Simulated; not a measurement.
# Ge8Ru2Li2, a composed functional: a self-consistent calculation at fixed positions

Program: an electronic-structure code (development build), plane waves with its own PAW datasets. The cell is a known structure type with other elements put in, then strained and with its atoms displaced. It was generated, and needn't be a real material.

## Input

Lengths are in Å, energies in eV and positions fractional. Keys for the starting density, mixing and convergence are left out.

```yaml
crystal:
  lattice:
    - [0.014627, 6.025658, 0.02638]
    - [6.10485, 0.014627, -0.016519]
    - [3.073661, 2.997907, -5.089606]
  atoms:
    - { symbol: Ge, position: [0.722265, 0.526892, 0.243432] }
    - { symbol: Ge, position: [0.518846, 0.980723, 0.283254] }
    - { symbol: Ge, position: [0.052924, 0.219602, 0.270103] }
    - { symbol: Ge, position: [0.211215, 0.754775, 0.289399] }
    - { symbol: Ge, position: [0.83636, 0.273105, 0.720273] }
    - { symbol: Ge, position: [0.968589, 0.812384, 0.7212] }
    - { symbol: Ge, position: [0.462391, 0.9923, 0.706002] }
    - { symbol: Ge, position: [0.285145, 0.517626, 0.681796] }
    - { symbol: Ru, position: [0.210578, 0.224399, 0.586303] }
    - { symbol: Ru, position: [0.759237, 0.74803, 0.479563] }
    - { symbol: Li, position: [0.981306, 0.929578, 0.028241] }
    - { symbol: Li, position: [0.466376, 0.488242, 0.043577] }
kpoints:
  mp_grid: { grid: [4, 4, 4], shift: [0.0, 0.0, 0.5] }
magnetization:
  spin_polarized: false
scf:
  occupations: { method: fermi_dirac }
  lower_state_search: "off"
hamiltonian:
  pseudopotentials: { kind: paw }
  xc: { exchange: { rpw86: 0.27, slater: 0.73 }, correlation: pbesol }
basis:
  ecutwfc: 420
```

## Result

- Free energy: -45756.5075 eV per cell, -3813.0423 eV per atom (its zero depends on the PAW datasets)
- Energy extrapolated to zero smearing: -45756.4464 eV per cell
- Valence electrons: 150
- k-points at the start of the run: 32
- Spin: not polarised

Electrons near each atom are the smooth valence density's integral over a sphere (radii in Å: Ge 1.40, Ru 1.40, Li 1.40). The spheres may overlap, only waves up to 11 Å⁻¹ are summed, and the values aren't ionic charges.

| Atom | Electrons |
|---|---|
| Ge 1 | 13.00 |
| Ge 2 | 13.22 |
| Ge 3 | 12.90 |
| Ge 4 | 13.22 |
| Ge 5 | 13.34 |
| Ge 6 | 13.18 |
| Ge 7 | 13.16 |
| Ge 8 | 13.32 |
| Ru 9 | 15.98 |
| Ru 10 | 15.47 |
| Li 11 | 3.79 |
| Li 12 | 2.98 |

Long-wave Fourier components of the smooth valence density, as its integral over the cell times exp(-iG·r), in electrons:

| h k l | d, Å | Re | Im |
|---|---|---|---|
| 0 1 1 | 5.249 | 7.14 | -0.84 |
| 0 1 0 | 5.224 | 7.43 | 5.86 |
| 1 0 0 | 5.206 | 8.08 | -4.07 |
| 1 0 1 | 5.167 | 5.10 | 10.1 |
| 0 0 1 | 5.094 | -39.0 | 2.85 |
| 1 1 1 | 4.299 | -2.57 | 1.91 |
| 1 -1 0 | 4.278 | 2.53 | 2.65 |
| 1 -1 -1 | 3.292 | -3.99 | -6.34 |
| 1 1 0 | 3.289 | -14.8 | -9.86 |
| 1 1 2 | 3.281 | -8.07 | 14.3 |
| 1 -1 1 | 3.260 | -13.1 | -2.94 |
| 0 2 1 | 3.052 | 8.62 | 0.86 |
| 2 0 1 | 3.013 | -13.2 | 2.44 |
| 0 1 2 | 2.975 | -17.2 | 8.62 |

This state isn't known to be the ground state.
